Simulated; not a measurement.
# YGa4Ti2, a composed functional: a self-consistent calculation at fixed positions

Program: an electronic-structure code (development build), plane waves with its own PAW datasets. The cell is strained, with displaced atoms. It was generated, and needn't be a real material.

## Input

Lengths are in Å, energies in eV and positions fractional. Keys for the starting density, mixing and convergence are left out.

```yaml
crystal:
  lattice:
    - [-3.532003, 3.46171, 2.781429]
    - [3.493522, -3.418638, 2.681614]
    - [3.387212, 3.273846, -2.728712]
  atoms:
    - { symbol: "Y", position: [0.0118, 0.98912, 0.969004] }
    - { symbol: Ga, position: [0.310483, 0.327889, 0.603983] }
    - { symbol: Ga, position: [0.312181, 0.713108, 0.014551] }
    - { symbol: Ga, position: [0.751449, 0.701331, 0.416297] }
    - { symbol: Ga, position: [0.72679, 0.312954, 0.023309] }
    - { symbol: Ti, position: [0.741165, 0.249272, 0.512424] }
    - { symbol: Ti, position: [0.264574, 0.763827, 0.488586] }
kpoints:
  mp_grid: { grid: [3, 3, 2], shift: [0, 0, 0] }
magnetization:
  spin_polarized: false
scf:
  occupations: { method: gaussian, width: 0.2914 }
hamiltonian:
  pseudopotentials: { kind: paw }
  xc:
    exchange: pbe
    correlation: pbe
    exx: { coeff: 0.119, omega: 0.287 }
basis:
  ecutwfc: 420
```

## Result

The hybrid ran on the mesh above. Its free energy and density were then corrected to a 4×4×4 mesh, by adding the change that a PBE run showed between the two meshes.

- Free energy: -23984.6169 eV per cell, -3426.3738 eV per atom (its zero depends on the PAW datasets)
- Valence electrons: 87
- k-points at the start of the run: 10
- Spin: not polarised

Electrons near each atom are the smooth valence density's integral over a sphere (radii in Å: Y 1.40, Ga 1.40, Ti 1.40). The spheres may overlap, only waves up to 11 Å⁻¹ are summed, and the values aren't ionic charges.

| Atom | Electrons |
|---|---|
| Y 1 | 8.93 |
| Ga 2 | 12.09 |
| Ga 3 | 12.16 |
| Ga 4 | 12.24 |
| Ga 5 | 12.20 |
| Ti 6 | 10.89 |
| Ti 7 | 10.94 |

Long-wave Fourier components of the smooth valence density, as its integral over the cell times exp(-iG·r), in electrons:

| h k l | d, Å | Re | Im |
|---|---|---|---|
| 1 -1 0 | 4.915 | -8.56 | -3.10 |
| 0 0 1 | 4.711 | -7.93 | 0.14 |
| 1 0 -1 | 4.305 | -4.71 | -0.89 |
| 1 0 0 | 4.273 | -3.50 | 0.93 |
| 0 1 0 | 4.249 | -6.60 | 1.78 |
| 0 1 -1 | 4.210 | -5.01 | -0.95 |
| 1 -1 -1 | 3.438 | -7.83 | -2.33 |
| 1 -1 1 | 3.365 | -12.2 | 6.27 |
| 1 1 -1 | 2.731 | 25.8 | -5.52 |
| 2 -1 -1 | 2.729 | 5.39 | -0.15 |
| 2 -1 0 | 2.702 | 18.9 | -3.20 |
| 1 -2 0 | 2.684 | 7.65 | -0.31 |
| 1 -2 1 | 2.657 | 18.8 | -1.03 |
| 1 0 -2 | 2.642 | 9.82 | -3.50 |

This state isn't known to be the ground state.
